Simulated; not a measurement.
# Ti2O6Th, LDA with spin-orbit coupling: a self-consistent calculation at fixed positions

Program: an electronic-structure code (development build), plane waves with its own PAW datasets. The cell is strained, with displaced atoms. It was generated, and needn't be a real material.

## Input

Lengths are in Å, energies in eV and positions fractional. Keys for the starting density, mixing and convergence are left out.

```yaml
crystal:
  lattice:
    - [0.052869, 3.991945, 0.106031]
    - [4.937306, -1.928075, 0.013773]
    - [-1.590758, 1.804102, -6.210231]
  atoms:
    - { symbol: Ti, position: [0.823024, 0.250682, 0.620244] }
    - { symbol: Ti, position: [0.218394, 0.772131, 0.383079] }
    - { symbol: O, position: [0.306305, 0.162542, 0.573564] }
    - { symbol: O, position: [0.795473, 0.804852, 0.370854] }
    - { symbol: Th, position: [0.039525, 0.02421, 0.020906] }
    - { symbol: O, position: [0.966431, 0.655857, 0.663168] }
    - { symbol: O, position: [0.023199, 0.404807, 0.315657] }
    - { symbol: O, position: [0.601754, 0.219922, 0.906786] }
    - { symbol: O, position: [0.343995, 0.783125, 0.100092] }
kpoints:
  mp_grid: { grid: [5, 4, 3], shift: [0.5, 0.0, 0.0] }
magnetization:
  noncollinear: true
  spin_orbit: true
scf:
  occupations: { method: fermi_dirac, width: 0.1295 }
hamiltonian:
  pseudopotentials: { kind: paw_fr }
  xc: lda
basis:
  ecutwfc: 420
```

## Result

- Free energy: -21187.0326 eV per cell, -2354.1147 eV per atom (its zero depends on the PAW datasets)
- Energy extrapolated to zero smearing: -21187.0321 eV per cell
- Valence electrons: 72
- k-points at the start of the run: 31
- Spin: spinor wavefunctions, with every site's spin moment under 0.01 μB

Electrons near each atom are the smooth valence density's integral over a sphere (radii in Å: Ti 1.40, O 0.95, Th 1.40). The spheres may overlap, only waves up to 11 Å⁻¹ are summed, and the values aren't ionic charges.

| Atom | Electrons |
|---|---|
| Ti 1 | 11.28 |
| Ti 2 | 12.59 |
| O 3 | 5.66 |
| O 4 | 5.68 |
| Th 5 | 8.57 |
| O 6 | 5.62 |
| O 7 | 5.74 |
| O 8 | 5.69 |
| O 9 | 5.71 |

Long-wave Fourier components of the smooth valence density, as its integral over the cell times exp(-iG·r), in electrons:

| h k l | d, Å | Re | Im |
|---|---|---|---|
| 0 0 1 | 6.234 | -11.2 | -3.20 |
| 0 1 0 | 4.789 | 7.62 | 0.84 |
| 0 1 -1 | 4.395 | -10.1 | -1.29 |
| 1 0 0 | 3.699 | 13.2 | -2.84 |
| 1 -1 1 | 3.566 | 13.1 | 1.68 |
| 1 -1 0 | 3.468 | -15.3 | -5.94 |
| 1 0 1 | 3.407 | -18.5 | -2.80 |
| 0 1 1 | 3.392 | 20.2 | -1.51 |
| 0 0 2 | 3.117 | 5.62 | -1.01 |
| 0 1 -2 | 2.996 | 17.6 | -2.24 |
| 1 0 -1 | 2.995 | 1.06 | 1.21 |
| 1 -1 2 | 2.821 | 4.86 | -2.25 |
| 1 -1 -1 | 2.681 | -3.53 | 1.85 |
| 1 1 0 | 2.580 | 5.49 | -0.19 |

This state isn't known to be the ground state.
